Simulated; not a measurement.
# Na2Te2Zr2, a composed functional: a self-consistent calculation at fixed positions

Program: an electronic-structure code (development build), plane waves with its own PAW datasets. The cell is a known structure type with other elements put in, at an estimated volume. It was generated, and needn't be a real material.

## Input

Lengths are in Å, energies in eV and positions fractional. Keys for the starting density, mixing and convergence are left out.

```yaml
crystal:
  lattice:
    - [3.928623, 0.0, 0.0]
    - [0.0, 3.928623, 0.0]
    - [0.0, 0.0, 8.738289]
  atoms:
    - { symbol: Na, position: [0.0, 0.0, 0.0] }
    - { symbol: Na, position: [0.5, 0.5, 0.0] }
    - { symbol: Te, position: [0.0, 0.5, 0.628] }
    - { symbol: Te, position: [0.5, 0.0, 0.372] }
    - { symbol: Zr, position: [0.0, 0.5, 0.249] }
    - { symbol: Zr, position: [0.5, 0.0, 0.751] }
kpoints:
  mp_grid: { grid: [3, 3, 1], shift: [0, 0, 0] }
magnetization:
  spin_polarized: false
scf:
  occupations: { method: fermi_dirac }
hamiltonian:
  pseudopotentials: { kind: paw }
  xc: { preset: r2scan0, exx: 0.142 }
basis:
  ecutwfc: 500
```

## Result

The hybrid ran on the mesh above. Its free energy and density were then corrected to a 5×5×2 mesh, by adding the change that an r2SCAN run showed between the two meshes.

- Free energy: -25354.6374 eV per cell, -4225.7729 eV per atom (its zero depends on the PAW datasets)
- Valence electrons: 74
- k-points at the start of the run: 3
- Spin: not polarised

Electrons near each atom are the smooth valence density's integral over a sphere (radii in Å: Na 1.40, Te 1.40, Zr 1.40). The spheres may overlap, only waves up to 11 Å⁻¹ are summed, and the values aren't ionic charges.

| Atom | Electrons |
|---|---|
| Na 1 | 8.64 |
| Na 2 | 8.64 |
| Te 3 | 14.23 |
| Te 4 | 14.23 |
| Zr 5 | 9.96 |
| Zr 6 | 9.96 |

Long-wave Fourier components of the smooth valence density, as its integral over the cell times exp(-iG·r), in electrons:

| h k l | d, Å | Re | Im |
|---|---|---|---|
| 0 0 1 | 8.738 | -3.38 | 0.00 |
| 0 0 2 | 4.369 | -2.29 | 0.00 |
| 0 1 1 | 3.583 | 0.00 | -1.54 |
| 0 1 -1 | 3.583 | 0.00 | 1.54 |
| 1 0 1 | 3.583 | 0.00 | 1.54 |
| 1 0 -1 | 3.583 | 0.00 | -1.54 |
| 0 1 2 | 2.921 | 0.00 | 18.4 |
| 0 1 -2 | 2.921 | 0.00 | -18.4 |
| 1 0 2 | 2.921 | 0.00 | -18.4 |
| 1 0 -2 | 2.921 | 0.00 | 18.4 |
| 0 0 3 | 2.913 | 26.7 | 0.00 |
| 1 1 0 | 2.778 | -15.3 | 0.00 |
| 1 -1 0 | 2.778 | -15.3 | 0.00 |
| 1 1 1 | 2.647 | 24.0 | 0.00 |

This state isn't known to be the ground state.
